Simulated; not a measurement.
# VO3Ba, PBE: a self-consistent calculation at fixed positions

Program: an electronic-structure code (development build), plane waves with its own PAW datasets. The cell is a known structure type with other elements put in, at an estimated volume. It was generated, and needn't be a real material.

## Input

Lengths are in Å, energies in eV and positions fractional. Keys for the starting density, mixing and convergence are left out.

```yaml
crystal:
  lattice:
    - [3.7990771, 0.0, 0.0]
    - [0.0, 3.7990771, 0.0]
    - [0.0, 0.0, 3.7990771]
  atoms:
    - { symbol: V, position: [0.0, 0.0, 0.0], spin: 2.0 }
    - { symbol: O, position: [0.5, 0.0, 0.0] }
    - { symbol: O, position: [0.0, 0.5, 0.0] }
    - { symbol: O, position: [0.0, 0.0, 0.5] }
    - { symbol: Ba, position: [0.5, 0.5, 0.5] }
kpoints:
  mp_grid: { grid: [5, 5, 5], shift: [0.0, 0.0, 0.0] }
magnetization:
  spin_polarized: true
scf:
  occupations: { method: gaussian, width: 0.0697 }
hamiltonian:
  pseudopotentials: { kind: paw }
  xc: pbe
basis:
  ecutwfc: 420
```

## Result

- Free energy: -10569.6568 eV per cell, -2113.9314 eV per atom (its zero depends on the PAW datasets)
- Energy extrapolated to zero smearing: -10569.6547 eV per cell
- Valence electrons: 41
- k-points at the start of the run: 10
- Spin: collinear
- Total spin moment of the cell: about 0.8 μB

Electrons near each atom are the smooth valence density's integral over a sphere (radii in Å: V 1.40, O 0.95, Ba 1.40). The spheres may overlap, only waves up to 11 Å⁻¹ are summed, and the values aren't ionic charges. The spin moments are the program's own, from other spheres that don't overlap.

| Atom | Electrons | Spin moment, μB |
|---|---|---|
| V 1 | 13.79 | 0.56 |
| O 2 | 5.78 | 0.00 |
| O 3 | 5.78 | 0.00 |
| O 4 | 5.78 | 0.00 |
| Ba 5 | 7.58 | 0.00 |

Long-wave Fourier components of the smooth valence density, as its integral over the cell times exp(-iG·r), in electrons:

| h k l | d, Å | Re | Im |
|---|---|---|---|
| 0 0 1 | 3.799 | 9.52 | 0.00 |
| 0 1 0 | 3.799 | 9.52 | 0.00 |
| 1 0 0 | 3.799 | 9.52 | 0.00 |
| 0 1 1 | 2.686 | 6.13 | 0.00 |
| 0 1 -1 | 2.686 | 6.13 | 0.00 |
| 1 0 1 | 2.686 | 6.13 | 0.00 |
| 1 0 -1 | 2.686 | 6.13 | 0.00 |
| 1 1 0 | 2.686 | 6.13 | 0.00 |
| 1 -1 0 | 2.686 | 6.13 | 0.00 |
| 1 1 1 | 2.193 | -5.50 | 0.00 |
| 1 1 -1 | 2.193 | -5.50 | 0.00 |
| 1 -1 1 | 2.193 | -5.50 | 0.00 |
| 1 -1 -1 | 2.193 | -5.50 | 0.00 |
| 0 0 2 | 1.899 | 14.4 | 0.00 |

This state isn't known to be the ground state.
